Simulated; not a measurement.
# Ca2In4As4, r2SCAN: a self-consistent calculation at fixed positions

Program: an electronic-structure code (development build), plane waves with its own PAW datasets. The cell is a known structure type with other elements put in, at an estimated volume. It was generated, and needn't be a real material.

## Input

Lengths are in Å, energies in eV and positions fractional. Keys for the starting density, mixing and convergence are left out.

```yaml
crystal:
  lattice:
    - [2.02965, 3.515452, 0.0]
    - [-2.02965, 3.515452, 0.0]
    - [0.0, 0.0, 17.569439]
  atoms:
    - { symbol: Ca, position: [0.0, 0.0, 0.5] }
    - { symbol: Ca, position: [0.0, 0.0, 0.0] }
    - { symbol: In, position: [0.6667, 0.6666, 0.32934] }
    - { symbol: In, position: [0.3334, 0.3333, 0.82934] }
    - { symbol: In, position: [0.6667, 0.6666, 0.17066] }
    - { symbol: In, position: [0.3333, 0.3333, 0.67066] }
    - { symbol: As, position: [0.3333, 0.3334, 0.39679] }
    - { symbol: As, position: [0.6666, 0.6667, 0.89679] }
    - { symbol: As, position: [0.3333, 0.3334, 0.10321] }
    - { symbol: As, position: [0.6667, 0.6667, 0.60321] }
kpoints:
  mp_grid: { grid: [5, 5, 1], shift: [0.0, 0.0, 0.5] }
magnetization:
  spin_polarized: false
scf:
  occupations: { method: fermi_dirac }
  lower_state_search: "off"
hamiltonian:
  pseudopotentials: { kind: paw }
  xc: r2scan
basis:
  ecutwfc: 500
```

## Result

- Free energy: -45556.4451 eV per cell, -4555.6445 eV per atom (its zero depends on the PAW datasets)
- Energy extrapolated to zero smearing: -45556.4450 eV per cell
- Valence electrons: 132
- k-points at the start of the run: 9
- Spin: not polarised

Electrons near each atom are the smooth valence density's integral over a sphere (radii in Å: Ca 1.40, In 1.40, As 1.40). The spheres may overlap, only waves up to 11 Å⁻¹ are summed, and the values aren't ionic charges.

| Atom | Electrons |
|---|---|
| Ca 1 | 8.45 |
| Ca 2 | 8.45 |
| In 3 | 11.53 |
| In 4 | 11.53 |
| In 5 | 11.53 |
| In 6 | 11.53 |
| As 7 | 14.32 |
| As 8 | 14.32 |
| As 9 | 14.32 |
| As 10 | 14.32 |

Long-wave Fourier components of the smooth valence density, as its integral over the cell times exp(-iG·r), in electrons:

| h k l | d, Å | Re | Im |
|---|---|---|---|
| 0 0 2 | 8.785 | 7.47 | 0.00 |
| 0 0 4 | 4.392 | -43.4 | 0.00 |
| 0 1 0 | 3.515 | -27.0 | 0.00 |
| 1 0 0 | 3.515 | -27.0 | 0.00 |
| 1 1 0 | 3.515 | -27.0 | 0.00 |
| 0 1 1 | 3.447 | 2.59 | 0.02 |
| 0 1 -1 | 3.447 | -2.59 | -0.02 |
| 1 0 1 | 3.447 | 2.58 | -0.01 |
| 1 0 -1 | 3.447 | -2.60 | 0.01 |
| 1 1 1 | 3.447 | -2.58 | -0.01 |
| 1 1 -1 | 3.447 | 2.60 | 0.01 |
| 0 1 2 | 3.264 | 15.0 | 0.00 |
| 0 1 -2 | 3.264 | 15.0 | 0.00 |
| 1 0 2 | 3.264 | 15.0 | -0.01 |

This state isn't known to be the ground state.
